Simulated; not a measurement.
# Sn4Tb4Pt4, PBE: a self-consistent calculation at fixed positions

Program: an electronic-structure code (development build), plane waves with its own PAW datasets. The cell is a known structure type with other elements put in, then strained and with its atoms displaced. It was generated, and needn't be a real material.

## Input

Lengths are in Å, energies in eV and positions fractional. Keys for the starting density, mixing and convergence are left out.

```yaml
crystal:
  lattice:
    - [7.330612, -0.014167, -0.042615]
    - [-0.015217, 7.85142, -0.038599]
    - [-0.026428, -0.022287, 4.489357]
  atoms:
    - { symbol: Sn, position: [0.827673, 0.909443, 0.787434] }
    - { symbol: Sn, position: [0.159238, 0.134628, 0.30395] }
    - { symbol: Sn, position: [0.642444, 0.42799, 0.411619] }
    - { symbol: Sn, position: [0.242786, 0.553309, 0.748342] }
    - { symbol: Tb, position: [0.493737, 0.147112, 0.644994] }
    - { symbol: Tb, position: [0.522745, 0.828556, 0.251624] }
    - { symbol: Tb, position: [0.008601, 0.674393, 0.375552] }
    - { symbol: Tb, position: [0.976908, 0.329985, 0.739394] }
    - { symbol: Pt, position: [0.748644, 0.597361, 0.7362] }
    - { symbol: Pt, position: [0.227135, 0.411178, 0.195295] }
    - { symbol: Pt, position: [0.778124, 0.09036, 0.365182] }
    - { symbol: Pt, position: [0.150333, 0.894612, 0.860209] }
kpoints:
  mp_grid: { grid: [3, 3, 4], shift: [0.5, 0.5, 0.5] }
magnetization:
  spin_polarized: false
scf:
  occupations: { method: fermi_dirac }
  lower_state_search: "off"
hamiltonian:
  pseudopotentials: { kind: paw }
  xc: pbe
basis:
  ecutwfc: 420
```

## Result

- Free energy: -113943.2839 eV per cell, -9495.2737 eV per atom (its zero depends on the PAW datasets)
- Energy extrapolated to zero smearing: -113941.7332 eV per cell
- Valence electrons: 204
- k-points at the start of the run: 18
- Spin: not polarised

Electrons near each atom are the smooth valence density's integral over a sphere (radii in Å: Sn 1.40, Tb 1.40, Pt 1.40). The spheres may overlap, only waves up to 11 Å⁻¹ are summed, and the values aren't ionic charges.

| Atom | Electrons |
|---|---|
| Sn 1 | 12.85 |
| Sn 2 | 12.72 |
| Sn 3 | 13.01 |
| Sn 4 | 12.84 |
| Tb 5 | 17.20 |
| Tb 6 | 16.90 |
| Tb 7 | 17.26 |
| Tb 8 | 17.25 |
| Pt 9 | 17.63 |
| Pt 10 | 17.53 |
| Pt 11 | 17.32 |
| Pt 12 | 17.13 |

Long-wave Fourier components of the smooth valence density, as its integral over the cell times exp(-iG·r), in electrons:

| h k l | d, Å | Re | Im |
|---|---|---|---|
| 0 1 0 | 7.851 | -2.53 | -0.40 |
| 1 0 0 | 7.330 | 20.2 | 4.10 |
| 1 -1 0 | 5.369 | -3.79 | 4.53 |
| 1 1 0 | 5.347 | -15.4 | 11.8 |
| 0 0 1 | 4.489 | -27.9 | 7.76 |
| 0 2 0 | 3.925 | 9.23 | -0.23 |
| 0 1 -1 | 3.914 | 5.57 | 18.5 |
| 0 1 1 | 3.880 | 1.65 | 7.49 |
| 1 0 -1 | 3.848 | 16.4 | -34.1 |
| 1 0 1 | 3.808 | -3.48 | -9.64 |
| 2 0 0 | 3.665 | -9.66 | -23.1 |
| 1 -2 0 | 3.466 | -15.0 | -1.37 |
| 1 1 -1 | 3.464 | 0.32 | -13.1 |
| 1 2 0 | 3.455 | 10.2 | 4.65 |

This state isn't known to be the ground state.
